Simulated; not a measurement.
# O2Sm2S, a composed functional: a self-consistent calculation at fixed positions

Program: an electronic-structure code (development build), plane waves with its own PAW datasets. The cell is strained, with displaced atoms. It was generated, and needn't be a real material.

## Input

Lengths are in Å, energies in eV and positions fractional. Keys for the starting density, mixing and convergence are left out.

```yaml
crystal:
  lattice:
    - [1.93961, 3.334414, 0.011457]
    - [-1.925991, 3.326551, 0.008278]
    - [0.005487, 0.019667, 6.63937]
  atoms:
    - { symbol: O, position: [0.646462, 0.677538, 0.6357] }
    - { symbol: O, position: [0.381029, 0.309397, 0.338094] }
    - { symbol: Sm, position: [0.618907, 0.709585, 0.254938] }
    - { symbol: Sm, position: [0.330044, 0.379092, 0.711534] }
    - { symbol: S, position: [0.980895, 0.007653, 0.002391] }
kpoints:
  mp_grid: { grid: [5, 5, 3], shift: [0.5, 0.5, 0.0] }
magnetization:
  spin_polarized: false
scf:
  occupations: { method: gaussian, width: 0.0446 }
  lower_state_search: "off"
hamiltonian:
  pseudopotentials: { kind: paw }
  xc:
    exchange: { pbe: { weight: 1.0, kappa: 0.999, mu: 0.233 } }
    correlation: lyp
basis:
  ecutwfc: 420
```

## Result

- Free energy: -18561.3769 eV per cell, -3712.2754 eV per atom (its zero depends on the PAW datasets)
- Energy extrapolated to zero smearing: -18561.3653 eV per cell
- Valence electrons: 50
- k-points at the start of the run: 38
- Spin: not polarised

Electrons near each atom are the smooth valence density's integral over a sphere (radii in Å: O 0.95, Sm 1.40, S 1.32). The spheres may overlap, only waves up to 11 Å⁻¹ are summed, and the values aren't ionic charges.

| Atom | Electrons |
|---|---|
| O 1 | 5.72 |
| O 2 | 5.73 |
| Sm 3 | 13.89 |
| Sm 4 | 13.81 |
| S 5 | 5.51 |

Long-wave Fourier components of the smooth valence density, as the integral over the cell of the density times exp(-iG·r), in electrons:

| h k l | d, Å | Re | Im |
|---|---|---|---|
| 0 0 1 | 6.639 | -5.28 | -1.04 |
| 1 0 0 | 3.349 | -15.0 | -0.93 |
| 0 1 0 | 3.337 | -10.1 | 2.35 |
| 1 1 0 | 3.330 | -7.73 | 1.21 |
| 0 0 2 | 3.320 | -17.6 | -4.42 |
| 1 0 1 | 2.996 | 15.4 | 4.22 |
| 1 0 -1 | 2.985 | -0.36 | -1.82 |
| 1 1 1 | 2.984 | -3.42 | 0.66 |
| 0 1 1 | 2.984 | 13.9 | -3.44 |
| 0 1 -1 | 2.980 | -0.95 | 4.63 |
| 1 1 -1 | 2.970 | 14.5 | -2.88 |
| 1 0 2 | 2.363 | 13.0 | 2.48 |
| 1 1 2 | 2.358 | 3.86 | 0.14 |
| 0 1 2 | 2.355 | 12.2 | 1.19 |

A later search on this cell and these settings reached a state 1.5 meV per atom lower, so the state above isn't the ground state. Spin polarisation was switched off, and a magnetic state may lie much lower.
